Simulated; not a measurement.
# Y4Pd8Si8, r2SCAN: a self-consistent calculation at fixed positions

Program: an electronic-structure code (development build), plane waves with its own PAW datasets. The cell is disordered. It was generated, and needn't be a real material.

## Input

Lengths are in Å, energies in eV and positions fractional. Keys for the starting density, mixing and convergence are left out.

```yaml
crystal:
  lattice:
    - [8.121666, -0.33624, -0.296283]
    - [0.961775, 5.934008, -1.589625]
    - [0.666357, 1.628058, 6.548927]
  atoms:
    - { symbol: "Y", position: [0.47976, 0.512303, 0.371428] }
    - { symbol: "Y", position: [0.77694, 0.691798, 0.575386] }
    - { symbol: "Y", position: [0.157487, 0.264022, 0.369591] }
    - { symbol: "Y", position: [0.148615, 0.788956, 0.531156] }
    - { symbol: Pd, position: [0.125978, 0.102005, 0.847708] }
    - { symbol: Pd, position: [0.465859, 0.229463, 0.992307] }
    - { symbol: Pd, position: [0.811496, 0.304238, 0.289146] }
    - { symbol: Pd, position: [0.212217, 0.614268, 0.112402] }
    - { symbol: Pd, position: [0.57391, 0.052664, 0.3416] }
    - { symbol: Pd, position: [0.894276, 0.669305, 0.166167] }
    - { symbol: Pd, position: [0.691111, 0.901713, 0.951224] }
    - { symbol: Pd, position: [0.032923, 0.512491, 0.833871] }
    - { symbol: Si, position: [0.6159, 0.361837, 0.712088] }
    - { symbol: Si, position: [0.324571, 0.427097, 0.733309] }
    - { symbol: Si, position: [0.373532, 0.07086, 0.625664] }
    - { symbol: Si, position: [0.349488, 0.774065, 0.838019] }
    - { symbol: Si, position: [0.604211, 0.54876, 0.996669] }
    - { symbol: Si, position: [0.332223, 0.944469, 0.143326] }
    - { symbol: Si, position: [0.888818, 0.105802, 0.581323] }
    - { symbol: Si, position: [0.831416, 0.227357, 0.891825] }
kpoints:
  mp_grid: { grid: [3, 3, 3], shift: [0.5, 0.0, 0.5] }
magnetization:
  spin_polarized: false
scf:
  occupations: { method: cold, width: 0.0664 }
  lower_state_search: "off"
hamiltonian:
  pseudopotentials: { kind: paw }
  xc: r2scan
basis:
  ecutwfc: 500
```

## Result

- Free energy: -76439.5308 eV per cell, -3821.9765 eV per atom (its zero depends on the PAW datasets)
- Energy extrapolated to zero smearing: -76439.5332 eV per cell
- Valence electrons: 220
- k-points at the start of the run: 14
- Spin: not polarised

Electrons near each atom are the smooth valence density's integral over a sphere (radii in Å: Y 1.40, Pd 1.40, Si 1.40). The spheres may overlap, only waves up to 11 Å⁻¹ are summed, and the values aren't ionic charges.

| Atom | Electrons |
|---|---|
| Y 1 | 9.14 |
| Y 2 | 9.00 |
| Y 3 | 9.07 |
| Y 4 | 9.18 |
| Pd 5 | 17.54 |
| Pd 6 | 17.73 |
| Pd 7 | 17.47 |
| Pd 8 | 17.63 |
| Pd 9 | 17.41 |
| Pd 10 | 17.39 |
| Pd 11 | 17.51 |
| Pd 12 | 17.56 |
| Si 13 | 4.01 |
| Si 14 | 4.03 |
| Si 15 | 3.77 |
| Si 16 | 3.88 |
| Si 17 | 3.75 |
| Si 18 | 3.70 |
| Si 19 | 3.67 |
| Si 20 | 3.80 |

Long-wave Fourier components of the smooth valence density, as its integral over the cell times exp(-iG·r), in electrons:

| h k l | d, Å | Re | Im |
|---|---|---|---|
| 1 0 0 | 8.059 | 9.02 | 4.60 |
| 0 0 1 | 6.771 | 30.8 | -16.5 |
| 0 1 0 | 6.170 | -7.47 | -6.75 |
| 1 0 1 | 5.327 | 19.6 | 7.85 |
| 1 1 0 | 5.223 | -28.4 | 25.4 |
| 1 0 -1 | 5.052 | -14.7 | -19.7 |
| 1 -1 0 | 4.628 | -21.1 | -8.49 |
| 0 1 -1 | 4.582 | -0.96 | -6.53 |
| 0 1 1 | 4.540 | -3.53 | 13.2 |
| 1 1 1 | 4.191 | -5.67 | 13.5 |
| 1 1 -1 | 4.083 | -32.5 | 27.1 |
| 2 0 0 | 4.030 | -3.19 | -19.6 |
| 1 -1 1 | 3.890 | -4.05 | 25.0 |
| 1 -1 -1 | 3.756 | 0.95 | -22.4 |

This state isn't known to be the ground state.
